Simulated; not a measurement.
# Se2KPt2, revPBE: a self-consistent calculation at fixed positions

Program: an electronic-structure code (development build), plane waves with its own PAW datasets. The cell is a known structure type with other elements put in, then strained and with its atoms displaced. It was generated, and needn't be a real material.

## Input

Lengths are in Å, energies in eV and positions fractional. Keys for the starting density, mixing and convergence are left out.

```yaml
crystal:
  lattice:
    - [-0.092718, 4.052193, 0.112196]
    - [3.905406, -0.092718, 0.10879]
    - [1.719041, 1.78657, -6.565077]
  atoms:
    - { symbol: Se, position: [0.367763, 0.352198, 0.279235] }
    - { symbol: Se, position: [0.646941, 0.63476, 0.728654] }
    - { symbol: K, position: [0.009055, 0.0007, 0.004677] }
    - { symbol: Pt, position: [0.742063, 0.237127, 0.508869] }
    - { symbol: Pt, position: [0.24268, 0.754764, 0.502822] }
kpoints:
  mp_grid: { grid: [5, 5, 3], shift: [0.0, 0.5, 0.0] }
magnetization:
  spin_polarized: false
scf:
  occupations: { method: fermi_dirac }
  lower_state_search: "off"
hamiltonian:
  pseudopotentials: { kind: paw }
  xc: revpbe
basis:
  ecutwfc: 420
```

## Result

- Free energy: -37553.8071 eV per cell, -7510.7614 eV per atom (its zero depends on the PAW datasets)
- Energy extrapolated to zero smearing: -37553.7263 eV per cell
- Valence electrons: 77
- k-points at the start of the run: 38
- Spin: not polarised

Electrons near each atom are the smooth valence density's integral over a sphere (radii in Å: Se 1.40, K 1.40, Pt 1.40). The spheres may overlap, only waves up to 11 Å⁻¹ are summed, and the values aren't ionic charges.

| Atom | Electrons |
|---|---|
| Se 1 | 15.31 |
| Se 2 | 15.33 |
| K 3 | 7.86 |
| Pt 4 | 17.24 |
| Pt 5 | 17.22 |

Long-wave Fourier components of the smooth valence density, as its integral over the cell times exp(-iG·r), in electrons:

| h k l | d, Å | Re | Im |
|---|---|---|---|
| 0 0 1 | 6.659 | -29.1 | 1.07 |
| 1 0 0 | 3.934 | -9.93 | 0.38 |
| 1 0 1 | 3.808 | -10.7 | 0.63 |
| 0 1 0 | 3.800 | -8.13 | -0.64 |
| 0 1 1 | 3.683 | -11.3 | -0.44 |
| 0 0 2 | 3.330 | 7.09 | -0.98 |
| 1 0 -1 | 3.081 | 24.5 | -0.49 |
| 0 1 -1 | 3.017 | 22.1 | 1.25 |
| 1 0 2 | 2.906 | 23.4 | -2.28 |
| 1 -1 0 | 2.877 | 5.06 | -2.58 |
| 0 1 2 | 2.848 | 22.6 | -0.47 |
| 1 1 1 | 2.740 | 5.16 | -1.76 |
| 1 -1 1 | 2.643 | 20.2 | -0.26 |
| 1 -1 -1 | 2.640 | 20.6 | 1.22 |

This state isn't known to be the ground state.
